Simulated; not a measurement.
# BiAs2O6, a composed functional: a self-consistent calculation at fixed positions

Program: an electronic-structure code (development build), plane waves with its own PAW datasets. The cell is a crystal's, with a point defect. It was generated, and needn't be a real material.

## Input

Lengths are in Å, energies in eV and positions fractional. Keys for the starting density, mixing and convergence are left out.

```yaml
crystal:
  lattice:
    - [4.99789, 0.052189, 0.030655]
    - [-2.453748, 4.277444, -0.041552]
    - [0.030904, -0.030527, 5.043236]
  atoms:
    - { symbol: Bi, position: [0.010361, 0.97853, 0.975485] }
    - { symbol: As, position: [0.346054, 0.670409, 0.483116] }
    - { symbol: As, position: [0.675883, 0.327827, 0.500648] }
    - { symbol: O, position: [0.637035, 0.005997, 0.305161] }
    - { symbol: O, position: [0.009401, 0.623621, 0.289666] }
    - { symbol: O, position: [0.404713, 0.373641, 0.326663] }
    - { symbol: O, position: [0.967456, 0.365128, 0.73936] }
    - { symbol: O, position: [0.407435, 0.028814, 0.710767] }
    - { symbol: O, position: [0.631103, 0.650884, 0.708545] }
kpoints:
  mp_grid: { grid: [4, 4, 4], shift: [0.0, 0.5, 0.5] }
magnetization:
  spin_polarized: false
scf:
  occupations: { method: fermi_dirac, width: 0.0488 }
  lower_state_search: "off"
hamiltonian:
  pseudopotentials: { kind: paw }
  xc: { exchange: { slater: 0.64, rpbe: 0.36 }, correlation: pbesol }
total_charge: 1
basis:
  ecutwfc: 420
```

## Result

- Free energy: -25078.7526 eV per cell, -2786.5281 eV per atom (its zero depends on the PAW datasets)
- Energy extrapolated to zero smearing: -25078.7526 eV per cell
- Valence electrons: 80
- k-points at the start of the run: 32
- Spin: not polarised

Electrons near each atom are the smooth valence density's integral over a sphere (radii in Å: Bi 1.40, As 1.40, O 0.95). The spheres may overlap, only waves up to 11 Å⁻¹ are summed, and the values aren't ionic charges.

| Atom | Electrons |
|---|---|
| Bi 1 | 12.46 |
| As 2 | 15.45 |
| As 3 | 16.27 |
| O 4 | 5.76 |
| O 5 | 5.65 |
| O 6 | 5.80 |
| O 7 | 5.60 |
| O 8 | 5.72 |
| O 9 | 5.67 |

Long-wave Fourier components of the smooth valence density, as its integral over the cell times exp(-iG·r), in electrons:

| h k l | d, Å | Re | Im |
|---|---|---|---|
| 0 0 1 | 5.043 | -22.3 | 1.29 |
| 1 0 0 | 4.361 | -6.85 | 2.90 |
| 0 1 0 | 4.303 | -4.30 | 0.43 |
| 1 -1 0 | 4.282 | -6.96 | -1.60 |
| 1 0 1 | 3.306 | 20.1 | -0.22 |
| 0 1 -1 | 3.293 | 17.1 | -0.76 |
| 1 -1 1 | 3.292 | 18.9 | -0.42 |
| 1 0 -1 | 3.291 | 23.8 | -2.90 |
| 0 1 1 | 3.253 | 19.9 | 3.66 |
| 1 -1 -1 | 3.237 | 17.8 | -3.40 |
| 0 0 2 | 2.521 | 4.26 | 6.88 |
| 1 1 0 | 2.511 | 13.1 | 0.42 |
| 2 -1 0 | 2.498 | 10.6 | -3.98 |
| 1 -2 0 | 2.465 | 14.7 | -3.94 |

This state isn't known to be the ground state.
